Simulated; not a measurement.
# F4Cs2Ag, a composed functional: a self-consistent calculation at fixed positions

Program: an electronic-structure code (development build), plane waves with its own PAW datasets. The cell matches entry 1509284 of the Crystallography Open Database, at 0.982 times its volume per atom.

## Input

Lengths are in Å, energies in eV and positions fractional. Keys for the starting density, mixing and convergence are left out.

```yaml
crystal:
  lattice:
    - [0.0, 4.553773, 0.0]
    - [4.553773, 0.0, 0.0]
    - [2.276887, 2.276887, -7.053825]
  atoms:
    - { symbol: F, position: [0.15, 0.15, 0.7] }
    - { symbol: F, position: [0.85, 0.85, 0.3] }
    - { symbol: Cs, position: [0.36, 0.36, 0.28] }
    - { symbol: Cs, position: [0.64, 0.64, 0.72] }
    - { symbol: F, position: [0.5, 0.0, 0.0] }
    - { symbol: F, position: [0.0, 0.5, 0.0] }
    - { symbol: Ag, position: [0.0, 0.0, 0.0] }
kpoints:
  mp_grid: { grid: [3, 3, 2], shift: [0, 0, 0] }
magnetization:
  spin_polarized: false
scf:
  occupations: { method: fermi_dirac }
hamiltonian:
  pseudopotentials: { kind: paw }
  xc:
    exchange: pbe
    correlation: pbe
    exx: { coeff: 0.362, omega: 0.282 }
basis:
  ecutwfc: 420
```

## Result

The hybrid ran on the mesh above. Its free energy and density were then corrected to a 4×4×3 mesh, by adding the change that a PBE run showed between the two meshes.

- Free energy: -22185.8327 eV per cell, -3169.4047 eV per atom (its zero depends on the PAW datasets)
- Valence electrons: 65
- k-points at the start of the run: 8
- Spin: not polarised

Electrons near each atom are the smooth valence density's integral over a sphere (radii in Å: F 0.96, Cs 1.40, Ag 1.40). The spheres may overlap, only waves up to 11 Å⁻¹ are summed, and the values aren't ionic charges.

| Atom | Electrons |
|---|---|
| F 1 | 6.70 |
| F 2 | 6.70 |
| Cs 3 | 6.70 |
| Cs 4 | 6.70 |
| F 5 | 6.73 |
| F 6 | 6.73 |
| Ag 7 | 17.91 |

Long-wave Fourier components of the smooth valence density, as its integral over the cell times exp(-iG·r), in electrons:

| h k l | d, Å | Re | Im |
|---|---|---|---|
| 0 0 1 | 7.054 | 24.1 | 0.00 |
| 0 1 0 | 4.334 | 16.2 | 0.00 |
| 0 1 1 | 4.334 | 16.2 | 0.00 |
| 1 0 0 | 4.334 | 16.2 | 0.00 |
| 1 0 1 | 4.334 | 16.2 | 0.00 |
| 0 0 2 | 3.527 | 8.71 | 0.00 |
| 0 1 2 | 3.271 | 8.43 | 0.00 |
| 0 1 -1 | 3.271 | 8.43 | 0.00 |
| 1 0 2 | 3.271 | 8.43 | 0.00 |
| 1 0 -1 | 3.271 | 8.43 | 0.00 |
| 1 -1 0 | 3.220 | 20.0 | 0.00 |
| 1 1 1 | 3.220 | 20.0 | 0.00 |
| 1 1 0 | 2.929 | -3.17 | 0.00 |
| 1 1 2 | 2.929 | -3.17 | 0.00 |

This state isn't known to be the ground state.
